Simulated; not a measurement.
# Bi4Cu4, r2SCAN: a self-consistent calculation at fixed positions

Program: an electronic-structure code (development build), plane waves with its own PAW datasets. The cell is strained, with displaced atoms. It was generated, and needn't be a real material.

## Input

Lengths are in Å, energies in eV and positions fractional. Keys for the starting density, mixing and convergence are left out.

```yaml
crystal:
  lattice:
    - [5.203166, 0.13365, 0.003042]
    - [0.10897, 4.321383, -0.077111]
    - [0.004612, -0.143377, 8.349712]
  atoms:
    - { symbol: Bi, position: [0.230956, 0.497019, 0.183329] }
    - { symbol: Bi, position: [0.754994, 0.501438, 0.81306] }
    - { symbol: Cu, position: [0.262773, 0.017285, 0.4119] }
    - { symbol: Cu, position: [0.747883, 0.00266, 0.586408] }
    - { symbol: Bi, position: [0.246492, 0.011161, 0.757342] }
    - { symbol: Bi, position: [0.748658, 0.016718, 0.241641] }
    - { symbol: Cu, position: [0.00811, 0.497832, 0.49731] }
    - { symbol: Cu, position: [0.515913, 0.488432, 0.503133] }
kpoints:
  mp_grid: { grid: [4, 4, 2], shift: [0.5, 0.5, 0.5] }
magnetization:
  spin_polarized: false
scf:
  occupations: { method: fermi_dirac, width: 0.0148 }
  lower_state_search: "off"
hamiltonian:
  pseudopotentials: { kind: paw }
  xc: r2scan
basis:
  ecutwfc: 500
```

## Result

- Free energy: -76168.1992 eV per cell, -9521.0249 eV per atom (its zero depends on the PAW datasets)
- Energy extrapolated to zero smearing: -76168.1986 eV per cell
- Valence electrons: 136
- k-points at the start of the run: 16
- Spin: not polarised

Electrons near each atom are the smooth valence density's integral over a sphere (radii in Å: Bi 1.40, Cu 1.40). The spheres may overlap, only waves up to 11 Å⁻¹ are summed, and the values aren't ionic charges.

| Atom | Electrons |
|---|---|
| Bi 1 | 12.78 |
| Bi 2 | 12.78 |
| Cu 3 | 18.49 |
| Cu 4 | 18.52 |
| Bi 5 | 12.71 |
| Bi 6 | 12.72 |
| Cu 7 | 18.47 |
| Cu 8 | 18.50 |

Long-wave Fourier components of the smooth valence density, as the integral over the cell of the density times exp(-iG·r), in electrons:

| h k l | d, Å | Re | Im |
|---|---|---|---|
| 0 0 1 | 8.346 | -55.6 | 0.01 |
| 1 0 0 | 5.198 | 0.39 | 0.98 |
| 1 0 1 | 4.417 | -13.6 | -1.64 |
| 1 0 -1 | 4.407 | 17.5 | -0.52 |
| 0 1 0 | 4.315 | -0.17 | -5.48 |
| 0 0 2 | 4.173 | 12.7 | -0.39 |
| 0 1 -1 | 3.889 | -0.80 | 3.18 |
| 0 1 1 | 3.780 | -3.39 | 2.76 |
| 1 1 0 | 3.406 | -4.00 | 0.32 |
| 1 0 2 | 3.258 | 14.6 | 0.40 |
| 1 0 -2 | 3.250 | -17.7 | 1.08 |
| 1 -1 0 | 3.240 | -1.44 | -1.69 |
| 1 1 -1 | 3.183 | -14.8 | -1.86 |
| 1 1 1 | 3.126 | 17.8 | 1.32 |

This state isn't known to be the ground state.
